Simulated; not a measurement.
# F6CdTi, r2SCAN +U: a self-consistent calculation at fixed positions

Program: an electronic-structure code (development build), plane waves with its own PAW datasets. The cell is strained, with displaced atoms. It was generated, and needn't be a real material.

## Input

Lengths are in Å, energies in eV and positions fractional. Keys for the starting density, mixing and convergence are left out.

```yaml
crystal:
  lattice:
    - [5.47274, -0.01754, 0.06687]
    - [-2.75156, 4.757406, -0.031309]
    - [-2.682423, 1.593815, 4.56125]
  atoms:
    - { symbol: F, position: [0.451815, 0.987219, 0.208711] }
    - { symbol: F, position: [0.00187, 0.218653, 0.180167] }
    - { symbol: F, position: [0.746457, 0.626884, 0.190721] }
    - { symbol: F, position: [0.613918, 0.049873, 0.786866] }
    - { symbol: F, position: [0.961811, 0.809003, 0.826242] }
    - { symbol: F, position: [0.217738, 0.36794, 0.8129] }
    - { symbol: Cd, position: [0.022405, 0.024111, 0.018646] }
    - { symbol: Ti, position: [0.514442, 0.501521, 0.487449], spin: 1.0 }
kpoints:
  mp_grid: { grid: [4, 4, 4], shift: [0.5, 0.0, 0.0] }
magnetization:
  spin_polarized: true
scf:
  occupations: { method: gaussian, width: 0.0273 }
hamiltonian:
  pseudopotentials: { kind: paw }
  xc: r2scan
  hubbard:
    projectors: all-electron-ortho-atomic
    sites: [{ species: Ti, l: d, u_eff: 2.47 }]
basis:
  ecutwfc: 500
```

## Result

- Free energy: -15624.9548 eV per cell, -1953.1194 eV per atom (its zero depends on the PAW datasets)
- Energy extrapolated to zero smearing: -15624.9548 eV per cell
- Valence electrons: 74
- k-points at the start of the run: 32
- Spin: collinear
- Total spin moment of the cell: about 2.0 μB

Electrons near each atom are the smooth valence density's integral over a sphere (radii in Å: F 0.96, Cd 1.40, Ti 1.40). The spheres may overlap, only waves up to 11 Å⁻¹ are summed, and the values aren't ionic charges. The spin moments are the program's own, from other spheres that don't overlap.

| Atom | Electrons | Spin moment, μB |
|---|---|---|
| F 1 | 6.67 | -0.04 |
| F 2 | 6.80 | 0.15 |
| F 3 | 6.72 | 0.06 |
| F 4 | 6.71 | -0.04 |
| F 5 | 6.80 | 0.13 |
| F 6 | 6.84 | 0.13 |
| Cd 7 | 20.70 | 0.32 |
| Ti 8 | 9.91 | 0.94 |

Eigenvalues of the Hubbard occupation matrices (spin up; spin down):

- Ti 8 3d: 0.06 0.07 0.12 0.27 0.99; 0.02 0.04 0.05 0.08 0.14

Long-wave Fourier components of the smooth valence density, as the integral over the cell of the density times exp(-iG·r), in electrons:

| h k l | d, Å | Re | Im |
|---|---|---|---|
| 0 0 1 | 4.593 | 20.9 | -2.74 |
| 1 0 0 | 4.503 | 9.96 | 2.41 |
| 0 1 0 | 4.488 | 14.5 | -4.24 |
| 1 -1 -1 | 4.465 | 12.2 | 2.84 |
| 1 -1 0 | 3.952 | 24.6 | 2.30 |
| 0 1 1 | 3.912 | 24.3 | -3.01 |
| 1 0 -1 | 3.858 | 22.2 | -2.97 |
| 1 0 1 | 2.814 | 25.5 | -0.65 |
| 0 1 -1 | 2.787 | 20.4 | -2.05 |
| 1 -1 -2 | 2.762 | 19.5 | -2.10 |
| 1 -2 -1 | 2.748 | 3.90 | -0.84 |
| 2 -1 -1 | 2.736 | 5.55 | -2.49 |
| 1 1 0 | 2.732 | 4.56 | -2.80 |
| 1 -1 1 | 2.406 | 5.27 | 0.47 |

This state isn't known to be the ground state.
